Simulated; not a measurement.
# Ba2F12CrSi, PBE: a self-consistent calculation at fixed positions

Program: an electronic-structure code (development build), plane waves with its own PAW datasets. The cell is a stack of two films. It was generated, and needn't be a real material.

## Input

Lengths are in Å, energies in eV and positions fractional. Keys for the starting density, mixing and convergence are left out.

```yaml
crystal:
  lattice:
    - [4.837885, 0.075642, -0.033961]
    - [-0.598241, 4.84942, -0.07355]
    - [-0.071974, -0.167518, 10.426728]
  atoms:
    - { symbol: Ba, position: [0.091769, 0.853613, 0.257901] }
    - { symbol: F, position: [0.51596, 0.669081, 0.13868] }
    - { symbol: F, position: [0.89677, 0.315111, 0.148716] }
    - { symbol: F, position: [0.785135, 0.55145, 0.450027] }
    - { symbol: F, position: [0.66373, 0.071262, 0.383033] }
    - { symbol: F, position: [0.403679, 0.180757, 0.069769] }
    - { symbol: F, position: [0.307722, 0.449234, 0.368976] }
    - { symbol: Cr, position: [0.670211, 0.457049, 0.024279] }
    - { symbol: F, position: [0.843211, 0.83362, 0.929087] }
    - { symbol: F, position: [0.171812, 0.528353, 0.942541] }
    - { symbol: F, position: [0.164251, 0.908228, 0.764423] }
    - { symbol: F, position: [0.034829, 0.403363, 0.677883] }
    - { symbol: F, position: [0.658556, 0.343726, 0.846096] }
    - { symbol: F, position: [0.675736, 0.737895, 0.699411] }
    - { symbol: Si, position: [0.903224, 0.638262, 0.815942] }
    - { symbol: Ba, position: [0.478477, 0.196857, 0.564723] }
kpoints:
  mp_grid: { grid: [4, 4, 2], shift: [0.5, 0.5, 0.0] }
magnetization:
  spin_polarized: false
scf:
  occupations: { method: gaussian, width: 0.0543 }
  lower_state_search: "off"
hamiltonian:
  pseudopotentials: { kind: paw }
  xc: pbe
basis:
  ecutwfc: 420
```

## Result

- Free energy: -25622.7788 eV per cell, -1601.4237 eV per atom (its zero depends on the PAW datasets)
- Energy extrapolated to zero smearing: -25622.7441 eV per cell
- Valence electrons: 122
- k-points at the start of the run: 16
- Spin: not polarised

Electrons near each atom are the smooth valence density's integral over a sphere (radii in Å: Ba 1.40, F 0.96, Cr 1.40, Si 1.40). The spheres may overlap, only waves up to 11 Å⁻¹ are summed, and the values aren't ionic charges.

| Atom | Electrons |
|---|---|
| Ba 1 | 7.29 |
| F 2 | 6.70 |
| F 3 | 6.65 |
| F 4 | 6.57 |
| F 5 | 6.70 |
| F 6 | 6.66 |
| F 7 | 6.62 |
| Cr 8 | 14.22 |
| F 9 | 6.85 |
| F 10 | 6.67 |
| F 11 | 6.72 |
| F 12 | 6.68 |
| F 13 | 6.75 |
| F 14 | 6.75 |
| Si 15 | 6.37 |
| Ba 16 | 7.44 |

Long-wave Fourier components of the smooth valence density, as its integral over the cell times exp(-iG·r), in electrons:

| h k l | d, Å | Re | Im |
|---|---|---|---|
| 0 0 1 | 10.422 | 16.1 | 0.86 |
| 0 0 2 | 5.211 | 5.09 | 0.94 |
| 0 1 0 | 4.856 | -23.0 | -3.80 |
| 1 0 0 | 4.810 | -5.77 | 17.3 |
| 0 1 -1 | 4.457 | -5.05 | 1.72 |
| 1 0 -1 | 4.397 | 1.93 | -2.47 |
| 0 1 1 | 4.349 | -15.5 | 1.77 |
| 1 0 1 | 4.339 | -2.47 | 12.4 |
| 1 -1 0 | 3.617 | 1.30 | -16.8 |
| 0 1 -2 | 3.611 | -8.43 | -12.8 |
| 1 0 -2 | 3.566 | -12.4 | 5.90 |
| 1 0 2 | 3.504 | -15.2 | 16.5 |
| 0 1 2 | 3.498 | -19.7 | -9.44 |
| 0 0 3 | 3.474 | 10.1 | -18.2 |

This state isn't known to be the ground state.
